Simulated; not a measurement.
# K2OsBr6, a composed functional: a self-consistent calculation at fixed positions

Program: an electronic-structure code (development build), plane waves with its own PAW datasets. The cell is strained, with displaced atoms. It was generated, and needn't be a real material.

## Input

Lengths are in Å, energies in eV and positions fractional. Keys for the starting density, mixing and convergence are left out.

```yaml
crystal:
  lattice:
    - [0.085161, 5.172351, 5.209875]
    - [5.294636, 0.063732, 5.231303]
    - [5.306818, 5.205962, 0.05155]
  atoms:
    - { symbol: K, position: [0.243086, 0.250029, 0.240659] }
    - { symbol: K, position: [0.748495, 0.754308, 0.745011] }
    - { symbol: Os, position: [0.991634, 0.004205, 0.000186] }
    - { symbol: Br, position: [0.748578, 0.244763, 0.257077] }
    - { symbol: Br, position: [0.246454, 0.758012, 0.245647] }
    - { symbol: Br, position: [0.234876, 0.752883, 0.763658] }
    - { symbol: Br, position: [0.764537, 0.254728, 0.754747] }
    - { symbol: Br, position: [0.247675, 0.233649, 0.757048] }
    - { symbol: Br, position: [0.763346, 0.748699, 0.248859] }
kpoints:
  mp_grid: { grid: [3, 3, 3], shift: [0.5, 0.0, 0.0] }
magnetization:
  spin_polarized: false
scf:
  occupations: { method: fermi_dirac }
  lower_state_search: "off"
hamiltonian:
  pseudopotentials: { kind: paw }
  xc:
    exchange: { pbe: { weight: 1.0, kappa: 1.035, mu: 0.2199 } }
    correlation: lda
total_charge: -2
basis:
  ecutwfc: 420
```

## Result

- Free energy: -31554.3315 eV per cell, -3506.0368 eV per atom (its zero depends on the PAW datasets)
- Energy extrapolated to zero smearing: -31554.3310 eV per cell
- Valence electrons: 78
- k-points at the start of the run: 14
- Spin: not polarised

Electrons near each atom are the smooth valence density's integral over a sphere (radii in Å: K 1.40, Os 1.40, Br 1.40). The spheres may overlap, only waves up to 11 Å⁻¹ are summed, and the values aren't ionic charges.

| Atom | Electrons |
|---|---|
| K 1 | 7.81 |
| K 2 | 7.81 |
| Os 3 | 14.96 |
| Br 4 | 6.21 |
| Br 5 | 6.23 |
| Br 6 | 6.23 |
| Br 7 | 6.30 |
| Br 8 | 6.25 |
| Br 9 | 6.25 |

Long-wave Fourier components of the smooth valence density, as its integral over the cell times exp(-iG·r), in electrons:

| h k l | d, Å | Re | Im |
|---|---|---|---|
| 1 1 1 | 6.085 | 14.8 | 0.22 |
| 0 0 1 | 6.005 | 14.8 | -0.05 |
| 0 1 0 | 5.986 | 14.9 | -0.33 |
| 1 0 0 | 5.954 | 15.6 | 0.70 |
| 0 1 1 | 5.257 | 9.87 | -0.25 |
| 1 1 0 | 5.194 | 9.76 | -0.21 |
| 1 0 1 | 5.157 | 9.75 | -0.66 |
| 1 2 1 | 3.721 | 14.6 | -0.90 |
| 1 1 2 | 3.716 | 14.6 | 2.56 |
| 2 1 1 | 3.670 | 14.6 | 3.35 |
| 1 0 -1 | 3.670 | 14.6 | -0.69 |
| 0 1 -1 | 3.649 | 14.5 | -0.68 |
| 1 -1 0 | 3.647 | 14.4 | 0.25 |
| 1 2 2 | 3.191 | 11.4 | 0.01 |

This state isn't known to be the ground state.
